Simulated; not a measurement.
# Be4Ge4Er3, PBE: a self-consistent calculation at fixed positions

Program: an electronic-structure code (development build), plane waves with its own PAW datasets. The cell is a known structure type with other elements put in, at an estimated volume. It was generated, and needn't be a real material.

## Input

Lengths are in Å, energies in eV and positions fractional. Keys for the starting density, mixing and convergence are left out.

```yaml
crystal:
  lattice:
    - [0.0, 0.0, 4.062314]
    - [0.0, -6.461704, 0.0]
    - [6.744924, 3.230852, -2.031157]
  atoms:
    - { symbol: Be, position: [0.3282, 0.1402, 0.6564] }
    - { symbol: Be, position: [0.6718, 0.8598, 0.3436] }
    - { symbol: Be, position: [0.3282, 0.5162, 0.6564] }
    - { symbol: Be, position: [0.6718, 0.4838, 0.3436] }
    - { symbol: Ge, position: [0.5, 0.809, 0.0] }
    - { symbol: Ge, position: [0.5, 0.191, 0.0] }
    - { symbol: Ge, position: [0.212, 0.712, 0.424] }
    - { symbol: Ge, position: [0.788, 0.288, 0.576] }
    - { symbol: Er, position: [0.0, 0.5, 0.0] }
    - { symbol: Er, position: [0.133, 0.133, 0.266] }
    - { symbol: Er, position: [0.867, 0.867, 0.734] }
kpoints:
  mp_grid: { grid: [5, 3, 3], shift: [0.5, 0.0, 0.5] }
magnetization:
  spin_polarized: false
scf:
  occupations: { method: gaussian, width: 0.0321 }
  lower_state_search: "off"
hamiltonian:
  pseudopotentials: { kind: paw }
  xc: pbe
basis:
  ecutwfc: 420
```

## Result

- Free energy: -53812.3869 eV per cell, -4892.0352 eV per atom (its zero depends on the PAW datasets)
- Energy extrapolated to zero smearing: -53812.3556 eV per cell
- Valence electrons: 130
- k-points at the start of the run: 16
- Spin: not polarised

Electrons near each atom are the smooth valence density's integral over a sphere (radii in Å: Be 1.31, Ge 1.40, Er 1.40). The spheres may overlap, only waves up to 11 Å⁻¹ are summed, and the values aren't ionic charges.

| Atom | Electrons |
|---|---|
| Be 1 | 1.87 |
| Be 2 | 1.87 |
| Be 3 | 1.87 |
| Be 4 | 1.87 |
| Ge 5 | 13.21 |
| Ge 6 | 13.21 |
| Ge 7 | 13.16 |
| Ge 8 | 13.16 |
| Er 9 | 20.13 |
| Er 10 | 20.18 |
| Er 11 | 20.18 |

Long-wave Fourier components of the smooth valence density, as its integral over the cell times exp(-iG·r), in electrons:

| h k l | d, Å | Re | Im |
|---|---|---|---|
| 0 0 1 | 6.745 | 15.4 | 0.00 |
| 0 1 0 | 5.828 | 8.72 | 0.00 |
| 0 1 -1 | 5.828 | 8.72 | 0.00 |
| 1 0 0 | 3.890 | 20.7 | 0.00 |
| 1 0 -1 | 3.890 | 20.7 | 0.00 |
| 0 1 1 | 3.691 | -19.5 | 0.00 |
| 0 1 -2 | 3.691 | -19.5 | 0.00 |
| 1 1 -1 | 3.439 | -11.5 | 0.00 |
| 1 -1 0 | 3.439 | -11.5 | 0.00 |
| 0 0 2 | 3.373 | 16.5 | 0.00 |
| 0 2 -1 | 3.231 | 49.1 | 0.00 |
| 1 1 0 | 3.064 | -7.85 | 0.00 |
| 1 1 -2 | 3.064 | -7.85 | 0.00 |
| 1 -1 1 | 3.064 | -7.85 | 0.00 |

This state isn't known to be the ground state.
